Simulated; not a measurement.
# Ni2Na2O4, PBE +U: a self-consistent calculation at fixed positions

Program: an electronic-structure code (development build), plane waves with its own PAW datasets. The cell is a known structure type with other elements put in, at an estimated volume. It was generated, and needn't be a real material.

## Input

Lengths are in Å, energies in eV and positions fractional. Keys for the starting density, mixing and convergence are left out.

```yaml
crystal:
  lattice:
    - [0.0, 5.18892247, 0.0]
    - [2.99582753, 0.0, 0.0]
    - [0.0, -1.72963745, 5.45651652]
  atoms:
    - { symbol: Ni, position: [0.0, 0.5, 0.5] }
    - { symbol: Ni, position: [0.5, 0.0, 0.5] }
    - { symbol: Na, position: [0.0, 0.0, 0.0] }
    - { symbol: Na, position: [0.5, 0.5, 0.0] }
    - { symbol: O, position: [0.235, 0.0, 0.705] }
    - { symbol: O, position: [0.735, 0.5, 0.705] }
    - { symbol: O, position: [0.265, 0.5, 0.295] }
    - { symbol: O, position: [0.765, 0.0, 0.295] }
kpoints:
  mp_grid: { grid: [4, 6, 4], shift: [0.5, 0.5, 0.0] }
magnetization:
  spin_polarized: true
scf:
  occupations: { method: fermi_dirac }
hamiltonian:
  pseudopotentials: { kind: paw }
  xc: pbe
  hubbard:
    projectors: all-electron-ortho-atomic
    sites:
      - { species: Ni, l: d, u_eff: 3.88 }
      - { species: O, l: p, u_eff: 0.0 }
    v: [{ species: [Ni, O], l: [d, p], v: 0.5, r_cut: 2.472 }]
total_charge: 1
basis:
  ecutwfc: 420
```

## Result

- Free energy: -16926.2182 eV per cell, -2115.7773 eV per atom (its zero depends on the PAW datasets)
- Energy extrapolated to zero smearing: -16926.1534 eV per cell
- Valence electrons: 77
- k-points at the start of the run: 24
- Spin: collinear
- Total spin moment of the cell: about 1.0 μB

Electrons near each atom are the smooth valence density's integral over a sphere (radii in Å: Ni 1.38, Na 1.40, O 0.95). The spheres may overlap, only waves up to 11 Å⁻¹ are summed, and the values aren't ionic charges. The spin moments are the program's own, from other spheres that don't overlap.

| Atom | Electrons | Spin moment, μB |
|---|---|---|
| Ni 1 | 17.63 | 0.91 |
| Ni 2 | 17.63 | 0.91 |
| Na 3 | 8.44 | 0.00 |
| Na 4 | 8.44 | 0.00 |
| O 5 | 5.49 | -0.21 |
| O 6 | 5.49 | -0.21 |
| O 7 | 5.49 | -0.21 |
| O 8 | 5.49 | -0.21 |

Long-wave Fourier components of the smooth valence density, as its integral over the cell times exp(-iG·r), in electrons:

| h k l | d, Å | Re | Im |
|---|---|---|---|
| 0 0 1 | 5.457 | -22.5 | 0.00 |
| 0 0 2 | 2.728 | 24.4 | 0.00 |
| 1 1 0 | 2.562 | -10.8 | 0.00 |
| 1 -1 0 | 2.562 | -10.8 | 0.00 |
| 2 0 -1 | 2.562 | -10.8 | 0.00 |
| 1 1 -1 | 2.473 | 21.5 | 0.00 |
| 1 -1 -1 | 2.473 | 21.5 | 0.00 |
| 2 0 0 | 2.473 | 21.5 | 0.00 |
| 1 1 1 | 2.191 | 46.1 | 0.00 |
| 1 -1 1 | 2.191 | 46.1 | 0.00 |
| 2 0 -2 | 2.191 | 46.1 | 0.00 |
| 2 0 1 | 2.033 | -4.93 | 0.00 |
| 1 1 -2 | 2.033 | -4.93 | 0.00 |
| 1 -1 -2 | 2.033 | -4.93 | 0.00 |

This state isn't known to be the ground state.
